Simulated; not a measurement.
# Ba2Si4Te4, PBE: a self-consistent calculation at fixed positions

Program: an electronic-structure code (development build), plane waves with its own PAW datasets. The cell is a known structure type with other elements put in, at an estimated volume. It was generated, and needn't be a real material.

## Input

Lengths are in Å, energies in eV and positions fractional. Keys for the starting density, mixing and convergence are left out.

```yaml
crystal:
  lattice:
    - [0.0, 4.640033, 0.0]
    - [5.857676, -2.320016, 0.0]
    - [-0.542015, 2.320016, -9.769896]
  atoms:
    - { symbol: Ba, position: [0.2715, 0.9142, 0.3712] }
    - { symbol: Ba, position: [0.7285, 0.0858, 0.6288] }
    - { symbol: Si, position: [0.3537, 0.2705, 0.5631] }
    - { symbol: Si, position: [0.6463, 0.7295, 0.4369] }
    - { symbol: Si, position: [0.4951, 0.867, 0.8768] }
    - { symbol: Si, position: [0.5049, 0.133, 0.1232] }
    - { symbol: Te, position: [0.99902, 0.67164, 0.6736] }
    - { symbol: Te, position: [0.00098, 0.32836, 0.3264] }
    - { symbol: Te, position: [0.18866, 0.26872, 0.8914] }
    - { symbol: Te, position: [0.81134, 0.73128, 0.1086] }
kpoints:
  mp_grid: { grid: [4, 3, 2], shift: [0.0, 0.0, 0.5] }
magnetization:
  spin_polarized: false
scf:
  occupations: { method: fermi_dirac }
  lower_state_search: "off"
hamiltonian:
  pseudopotentials: { kind: paw }
  xc: pbe
basis:
  ecutwfc: 420
```

## Result

- Free energy: -42355.9257 eV per cell, -4235.5926 eV per atom (its zero depends on the PAW datasets)
- Energy extrapolated to zero smearing: -42355.8181 eV per cell
- Valence electrons: 100
- k-points at the start of the run: 12
- Spin: not polarised

Electrons near each atom are the smooth valence density's integral over a sphere (radii in Å: Ba 1.40, Si 1.40, Te 1.40). The spheres may overlap, only waves up to 11 Å⁻¹ are summed, and the values aren't ionic charges.

| Atom | Electrons |
|---|---|
| Ba 1 | 7.73 |
| Ba 2 | 7.73 |
| Si 3 | 3.21 |
| Si 4 | 3.21 |
| Si 5 | 2.79 |
| Si 6 | 2.79 |
| Te 7 | 14.01 |
| Te 8 | 14.01 |
| Te 9 | 13.94 |
| Te 10 | 13.94 |

Long-wave Fourier components of the smooth valence density, as its integral over the cell times exp(-iG·r), in electrons:

| h k l | d, Å | Re | Im |
|---|---|---|---|
| 0 0 1 | 9.770 | -4.28 | 0.00 |
| 0 1 0 | 5.849 | -0.51 | 0.00 |
| 0 1 -1 | 5.145 | -1.91 | 0.00 |
| 0 1 1 | 4.900 | -1.32 | 0.00 |
| 0 0 2 | 4.885 | -6.45 | 0.00 |
| 1 0 0 | 4.230 | 24.7 | 0.00 |
| 1 -1 1 | 4.230 | 24.7 | 0.00 |
| 1 -1 0 | 4.194 | 3.57 | 0.00 |
| 1 0 1 | 4.194 | 3.57 | 0.00 |
| 0 1 -2 | 3.856 | -23.1 | 0.00 |
| 0 1 2 | 3.651 | 32.3 | 0.00 |
| 1 0 -1 | 3.630 | -10.3 | 0.00 |
| 1 -1 2 | 3.630 | -10.3 | 0.00 |
| 1 -1 -1 | 3.563 | 14.8 | 0.00 |

This state isn't known to be the ground state.
